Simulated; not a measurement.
# Te2S4O6, PBE: a self-consistent calculation at fixed positions

Program: an electronic-structure code (development build), plane waves with its own PAW datasets. The cell is a known structure type with other elements put in, at an estimated volume. It was generated, and needn't be a real material.

## Input

Lengths are in Å, energies in eV and positions fractional. Keys for the starting density, mixing and convergence are left out.

```yaml
crystal:
  lattice:
    - [0.0, 5.622192, 0.0]
    - [4.876037, -2.811096, 0.0]
    - [0.0, 0.0, -6.49849]
  atoms:
    - { symbol: Te, position: [0.34, 0.68, 0.648] }
    - { symbol: Te, position: [0.66, 0.32, 0.352] }
    - { symbol: S, position: [0.666, 0.332, 0.875] }
    - { symbol: S, position: [0.334, 0.668, 0.125] }
    - { symbol: O, position: [0.766, 0.532, 0.546] }
    - { symbol: O, position: [0.234, 0.468, 0.454] }
    - { symbol: S, position: [0.0, 0.0, 0.5] }
    - { symbol: S, position: [0.0, 0.0, 0.0] }
    - { symbol: O, position: [0.19, 0.81, 0.781] }
    - { symbol: O, position: [0.38, 0.19, 0.219] }
    - { symbol: O, position: [0.81, 0.19, 0.219] }
    - { symbol: O, position: [0.62, 0.81, 0.781] }
kpoints:
  mp_grid: { grid: [4, 4, 3], shift: [0.0, 0.0, 0.0] }
magnetization:
  spin_polarized: false
scf:
  occupations: { method: fermi_dirac }
  lower_state_search: "off"
hamiltonian:
  pseudopotentials: { kind: paw }
  xc: pbe
total_charge: 1
basis:
  ecutwfc: 420
```

## Result

- Free energy: -20945.9902 eV per cell, -1745.4992 eV per atom (its zero depends on the PAW datasets)
- Energy extrapolated to zero smearing: -20945.8153 eV per cell
- Valence electrons: 91
- k-points at the start of the run: 17
- Spin: not polarised

Electrons near each atom are the smooth valence density's integral over a sphere (radii in Å: Te 1.40, S 1.32, O 0.95). The spheres may overlap, only waves up to 11 Å⁻¹ are summed, and the values aren't ionic charges.

| Atom | Electrons |
|---|---|
| Te 1 | 16.94 |
| Te 2 | 16.94 |
| S 3 | 4.77 |
| S 4 | 4.77 |
| O 5 | 5.87 |
| O 6 | 5.87 |
| S 7 | 4.82 |
| S 8 | 4.61 |
| O 9 | 5.88 |
| O 10 | 5.88 |
| O 11 | 5.88 |
| O 12 | 5.88 |

Long-wave Fourier components of the smooth valence density, as its integral over the cell times exp(-iG·r), in electrons:

| h k l | d, Å | Re | Im |
|---|---|---|---|
| 0 0 1 | 6.498 | -15.7 | 0.00 |
| 0 1 0 | 4.876 | -8.75 | 0.00 |
| 1 0 0 | 4.871 | -11.9 | 0.00 |
| 1 -1 0 | 4.871 | -11.9 | 0.00 |
| 0 1 1 | 3.900 | -16.7 | 0.00 |
| 0 1 -1 | 3.900 | 44.1 | 0.00 |
| 1 0 1 | 3.897 | 12.9 | 0.00 |
| 1 0 -1 | 3.897 | -7.36 | 0.00 |
| 1 -1 1 | 3.897 | -7.36 | 0.00 |
| 1 -1 -1 | 3.897 | 12.9 | 0.00 |
| 0 0 2 | 3.249 | -9.49 | 0.00 |
| 1 1 0 | 2.814 | 24.3 | 0.00 |
| 1 -2 0 | 2.814 | 24.3 | 0.00 |
| 2 -1 0 | 2.811 | 18.8 | 0.00 |

This state isn't known to be the ground state.
